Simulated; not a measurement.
# RhP2F6, a composed functional: a self-consistent calculation at fixed positions

Program: an electronic-structure code (development build), plane waves with its own PAW datasets. The cell is a known structure type with other elements put in, at an estimated volume. It was generated, and needn't be a real material.

## Input

Lengths are in Å, energies in eV and positions fractional. Keys for the starting density, mixing and convergence are left out.

```yaml
crystal:
  lattice:
    - [3.211729, 5.562875, 0.0]
    - [-3.211729, 5.562875, 0.0]
    - [0.0, 0.0, 4.997803]
  atoms:
    - { symbol: Rh, position: [0.0, 0.0, 0.0] }
    - { symbol: P, position: [0.6667, 0.6666, 0.703] }
    - { symbol: P, position: [0.3333, 0.3334, 0.297] }
    - { symbol: F, position: [0.3126, 0.8437, 0.2324] }
    - { symbol: F, position: [0.8437, 0.3126, 0.2324] }
    - { symbol: F, position: [0.8437, 0.8437, 0.2324] }
    - { symbol: F, position: [0.1563, 0.1563, 0.7676] }
    - { symbol: F, position: [0.1563, 0.6874, 0.7676] }
    - { symbol: F, position: [0.6874, 0.1563, 0.7676] }
kpoints:
  mp_grid: { grid: [2, 2, 2], shift: [0, 0, 0] }
magnetization:
  spin_polarized: false
scf:
  occupations: { method: fermi_dirac }
hamiltonian:
  pseudopotentials: { kind: paw }
  xc:
    exchange: hjs_pbesol
    correlation: pbesol
    exx: { coeff: 0.172, omega: 0.209 }
basis:
  ecutwfc: 420
```

## Result

The hybrid ran on the mesh above. Its free energy and density were then corrected to a 3×3×4 mesh, by adding the change that a PBEsol run showed between the two meshes.

- Free energy: -12633.4151 eV per cell, -1403.7128 eV per atom (its zero depends on the PAW datasets)
- Valence electrons: 69
- k-points at the start of the run: 6
- Spin: not polarised

Electrons near each atom are the smooth valence density's integral over a sphere (radii in Å: Rh 1.40, P 1.39, F 0.96). The spheres may overlap, only waves up to 11 Å⁻¹ are summed, and the values aren't ionic charges.

| Atom | Electrons |
|---|---|
| Rh 1 | 15.91 |
| P 2 | 3.21 |
| P 3 | 3.21 |
| F 4 | 6.58 |
| F 5 | 6.58 |
| F 6 | 6.58 |
| F 7 | 6.58 |
| F 8 | 6.58 |
| F 9 | 6.58 |

Long-wave Fourier components of the smooth valence density, as its integral over the cell times exp(-iG·r), in electrons:

| h k l | d, Å | Re | Im |
|---|---|---|---|
| 0 1 0 | 5.563 | 20.7 | 0.00 |
| 1 0 0 | 5.563 | 20.7 | 0.00 |
| 1 1 0 | 5.563 | 20.7 | 0.00 |
| 0 0 1 | 4.998 | 16.4 | 0.00 |
| 0 1 1 | 3.718 | 18.9 | 0.00 |
| 0 1 -1 | 3.718 | 8.18 | 0.00 |
| 1 0 1 | 3.718 | 18.9 | 0.00 |
| 1 0 -1 | 3.718 | 8.18 | 0.00 |
| 1 1 1 | 3.718 | 8.18 | 0.00 |
| 1 1 -1 | 3.718 | 18.9 | 0.00 |
| 1 2 0 | 3.212 | 3.35 | 0.00 |
| 1 -1 0 | 3.212 | 3.35 | 0.00 |
| 2 1 0 | 3.212 | 3.35 | 0.00 |
| 0 2 0 | 2.781 | -6.75 | 0.00 |

This state isn't known to be the ground state.
